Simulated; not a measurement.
# Ge4Yb2Fe8, PBE: a self-consistent calculation at fixed positions

Program: an electronic-structure code (development build), plane waves with its own PAW datasets. The cell matches entry 1536598 of the Crystallography Open Database, at 1.042 times its volume per atom.

## Input

Lengths are in Å, energies in eV and positions fractional. Keys for the starting density, mixing and convergence are left out.

```yaml
crystal:
  lattice:
    - [7.328181, 0.0, 0.0]
    - [0.0, 7.328181, 0.0]
    - [0.0, 0.0, 3.930182]
  atoms:
    - { symbol: Ge, position: [0.2146, 0.7854, 0.0] }
    - { symbol: Ge, position: [0.7146, 0.7146, 0.5] }
    - { symbol: Ge, position: [0.7854, 0.2146, 0.0] }
    - { symbol: Ge, position: [0.2854, 0.2854, 0.5] }
    - { symbol: Yb, position: [0.0, 0.0, 0.5] }
    - { symbol: Yb, position: [0.5, 0.5, 0.0] }
    - { symbol: Fe, position: [0.092, 0.358, 0.0] }
    - { symbol: Fe, position: [0.142, 0.592, 0.5] }
    - { symbol: Fe, position: [0.908, 0.642, 0.0] }
    - { symbol: Fe, position: [0.858, 0.408, 0.5] }
    - { symbol: Fe, position: [0.592, 0.142, 0.5] }
    - { symbol: Fe, position: [0.642, 0.908, 0.0] }
    - { symbol: Fe, position: [0.408, 0.858, 0.5] }
    - { symbol: Fe, position: [0.358, 0.092, 0.0] }
kpoints:
  mp_grid: { grid: [3, 3, 5], shift: [0.0, 0.0, 0.0] }
magnetization:
  spin_polarized: false
scf:
  occupations: { method: fermi_dirac }
  lower_state_search: "off"
hamiltonian:
  pseudopotentials: { kind: paw }
  xc: pbe
basis:
  ecutwfc: 420
```

## Result

- Free energy: -80615.5637 eV per cell, -5758.2546 eV per atom (its zero depends on the PAW datasets)
- Energy extrapolated to zero smearing: -80615.0817 eV per cell
- Valence electrons: 232
- k-points at the start of the run: 9
- Spin: not polarised

Electrons near each atom are the smooth valence density's integral over a sphere (radii in Å: Ge 1.40, Yb 1.40, Fe 1.40). The spheres may overlap, only waves up to 11 Å⁻¹ are summed, and the values aren't ionic charges.

| Atom | Electrons |
|---|---|
| Ge 1 | 13.31 |
| Ge 2 | 13.31 |
| Ge 3 | 13.31 |
| Ge 4 | 13.31 |
| Yb 5 | 22.04 |
| Yb 6 | 22.04 |
| Fe 7 | 15.82 |
| Fe 8 | 15.82 |
| Fe 9 | 15.82 |
| Fe 10 | 15.82 |
| Fe 11 | 15.82 |
| Fe 12 | 15.82 |
| Fe 13 | 15.82 |
| Fe 14 | 15.82 |

Long-wave Fourier components of the smooth valence density, as its integral over the cell times exp(-iG·r), in electrons:

| h k l | d, Å | Re | Im |
|---|---|---|---|
| 1 1 0 | 5.182 | -15.9 | 0.00 |
| 1 -1 0 | 5.182 | -15.9 | 0.00 |
| 0 2 0 | 3.664 | 7.41 | 0.00 |
| 2 0 0 | 3.664 | 7.41 | 0.00 |
| 0 1 1 | 3.463 | -15.9 | 0.00 |
| 0 1 -1 | 3.463 | -15.9 | 0.00 |
| 1 0 1 | 3.463 | -15.9 | 0.00 |
| 1 0 -1 | 3.463 | -15.9 | 0.00 |
| 1 2 0 | 3.277 | 8.43 | 0.00 |
| 1 -2 0 | 3.277 | -8.43 | 0.00 |
| 2 1 0 | 3.277 | 8.43 | 0.00 |
| 2 -1 0 | 3.277 | -8.43 | 0.00 |
| 1 1 1 | 3.131 | -2.23 | 0.00 |
| 1 1 -1 | 3.131 | -2.23 | 0.00 |

This state isn't known to be the ground state.
